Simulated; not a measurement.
# Sn2As2Na2, PBE: a self-consistent calculation at fixed positions

Program: an electronic-structure code (development build), plane waves with its own PAW datasets. The cell is disordered. It was generated, and needn't be a real material.

## Input

Lengths are in Å, energies in eV and positions fractional. Keys for the starting density, mixing and convergence are left out.

```yaml
crystal:
  lattice:
    - [5.68421, 1.297992, 1.078903]
    - [-0.324253, 5.019774, -0.634845]
    - [1.121038, -0.083755, 6.036381]
  atoms:
    - { symbol: Sn, position: [0.784177, 0.730126, 0.68902] }
    - { symbol: Sn, position: [0.990554, 0.709011, 0.168909] }
    - { symbol: As, position: [0.485563, 0.441579, 0.985622] }
    - { symbol: As, position: [0.193567, 0.39299, 0.727015] }
    - { symbol: Na, position: [0.696766, 0.268788, 0.333557] }
    - { symbol: Na, position: [0.316472, 0.841006, 0.460956] }
kpoints:
  mp_grid: { grid: [4, 4, 3], shift: [0.0, 0.5, 0.0] }
magnetization:
  spin_polarized: false
scf:
  occupations: { method: fermi_dirac }
  lower_state_search: "off"
hamiltonian:
  pseudopotentials: { kind: paw }
  xc: pbe
basis:
  ecutwfc: 420
```

## Result

- Free energy: -24733.3275 eV per cell, -4122.2213 eV per atom (its zero depends on the PAW datasets)
- Energy extrapolated to zero smearing: -24733.2854 eV per cell
- Valence electrons: 76
- k-points at the start of the run: 24
- Spin: not polarised

Electrons near each atom are the smooth valence density's integral over a sphere (radii in Å: Sn 1.40, As 1.40, Na 1.40). The spheres may overlap, only waves up to 11 Å⁻¹ are summed, and the values aren't ionic charges.

| Atom | Electrons |
|---|---|
| Sn 1 | 12.15 |
| Sn 2 | 12.24 |
| As 3 | 13.84 |
| As 4 | 13.93 |
| Na 5 | 8.33 |
| Na 6 | 8.31 |

Long-wave Fourier components of the smooth valence density, as the integral over the cell of the density times exp(-iG·r), in electrons:

| h k l | d, Å | Re | Im |
|---|---|---|---|
| 0 0 1 | 5.622 | 0.83 | 6.04 |
| 1 0 0 | 5.441 | -0.26 | -1.29 |
| 1 0 1 | 4.957 | 2.65 | -1.25 |
| 0 1 0 | 4.913 | -22.7 | 8.04 |
| 0 1 -1 | 4.157 | -16.1 | 4.78 |
| 1 1 0 | 4.073 | -1.41 | 17.3 |
| 1 -1 1 | 3.495 | -2.22 | 15.9 |
| 1 1 1 | 3.484 | 6.64 | -8.45 |
| 0 1 1 | 3.366 | -10.7 | -12.6 |
| 1 -1 0 | 3.331 | 7.27 | -8.39 |
| 1 0 -1 | 3.331 | -10.4 | 1.03 |
| 1 1 -1 | 3.140 | 4.93 | 32.0 |
| 1 0 2 | 3.003 | -19.3 | -20.3 |
| 2 0 1 | 2.920 | 25.9 | -15.4 |

This state isn't known to be the ground state.
